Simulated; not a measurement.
# Co2O2Cl2, HSE06: a self-consistent calculation at fixed positions

Program: an electronic-structure code (development build), plane waves with its own PAW datasets. The cell is a known structure type with other elements put in, then strained and with its atoms displaced. It was generated, and needn't be a real material.

## Input

Lengths are in Å, energies in eV and positions fractional. Keys for the starting density, mixing and convergence are left out.

```yaml
crystal:
  lattice:
    - [3.855467, -0.045858, -0.019208]
    - [-0.097219, 8.061331, 0.002092]
    - [-0.016903, 0.000868, 3.290261]
  atoms:
    - { symbol: Co, position: [0.99492, 0.100305, 0.504024], spin: 3.0 }
    - { symbol: Co, position: [0.49222, 0.90267, 0.005643], spin: 3.0 }
    - { symbol: O, position: [0.999691, 0.918835, 0.993902], spin: 0.0 }
    - { symbol: O, position: [0.503688, 0.087174, 0.507521], spin: 0.0 }
    - { symbol: Cl, position: [0.994356, 0.309358, 0.002915], spin: 0.0 }
    - { symbol: Cl, position: [0.492165, 0.696654, 0.499272], spin: 0.0 }
kpoints:
  mp_grid: { grid: [5, 3, 6], shift: [0, 0, 0] }
magnetization:
  spin_polarized: true
scf:
  occupations: { method: fermi_dirac }
hamiltonian:
  pseudopotentials: { kind: paw }
  xc: hse06
total_charge: 1
basis:
  ecutwfc: 420
```

## Result

- Free energy: -13547.0502 eV per cell, -2257.8417 eV per atom (its zero depends on the PAW datasets)
- Energy extrapolated to zero smearing: -13547.0103 eV per cell
- Valence electrons: 59
- k-points at the start of the run: 46
- Spin: collinear
- Total spin moment of the cell: about 8.7 μB

Electrons near each atom are the smooth valence density's integral over a sphere (radii in Å: Co 1.39, O 0.95, Cl 1.28). The spheres may overlap, only waves up to 11 Å⁻¹ are summed, and the values aren't ionic charges. The spin moments are the program's own, from other spheres that don't overlap.

| Atom | Electrons | Spin moment, μB |
|---|---|---|
| Co 1 | 16.47 | 3.01 |
| Co 2 | 16.46 | 3.00 |
| O 3 | 5.62 | 0.61 |
| O 4 | 5.61 | 0.63 |
| Cl 5 | 6.01 | 0.54 |
| Cl 6 | 6.05 | 0.25 |

Long-wave Fourier components of the smooth valence density, as its integral over the cell times exp(-iG·r), in electrons:

| h k l | d, Å | Re | Im |
|---|---|---|---|
| 0 1 0 | 8.060 | 31.5 | -0.30 |
| 0 2 0 | 4.030 | 6.73 | -0.12 |
| 1 0 0 | 3.854 | 0.06 | -0.15 |
| 1 -1 0 | 3.510 | -1.20 | 18.1 |
| 1 1 0 | 3.445 | 0.81 | -18.0 |
| 0 0 1 | 3.290 | -0.08 | 0.18 |
| 0 1 1 | 3.046 | 0.55 | 12.5 |
| 0 1 -1 | 3.046 | -0.29 | 12.0 |
| 1 -2 0 | 2.819 | -0.83 | 11.2 |
| 1 2 0 | 2.753 | 0.82 | -11.2 |
| 0 3 0 | 2.687 | -1.96 | -0.10 |
| 0 2 1 | 2.549 | 1.53 | 31.4 |
| 0 2 -1 | 2.548 | 0.13 | 31.0 |
| 1 0 -1 | 2.515 | -9.43 | -1.40 |

This state isn't known to be the ground state. A hybrid can settle in a wrong state on a partly filled d or f shell, so these values are doubtful.
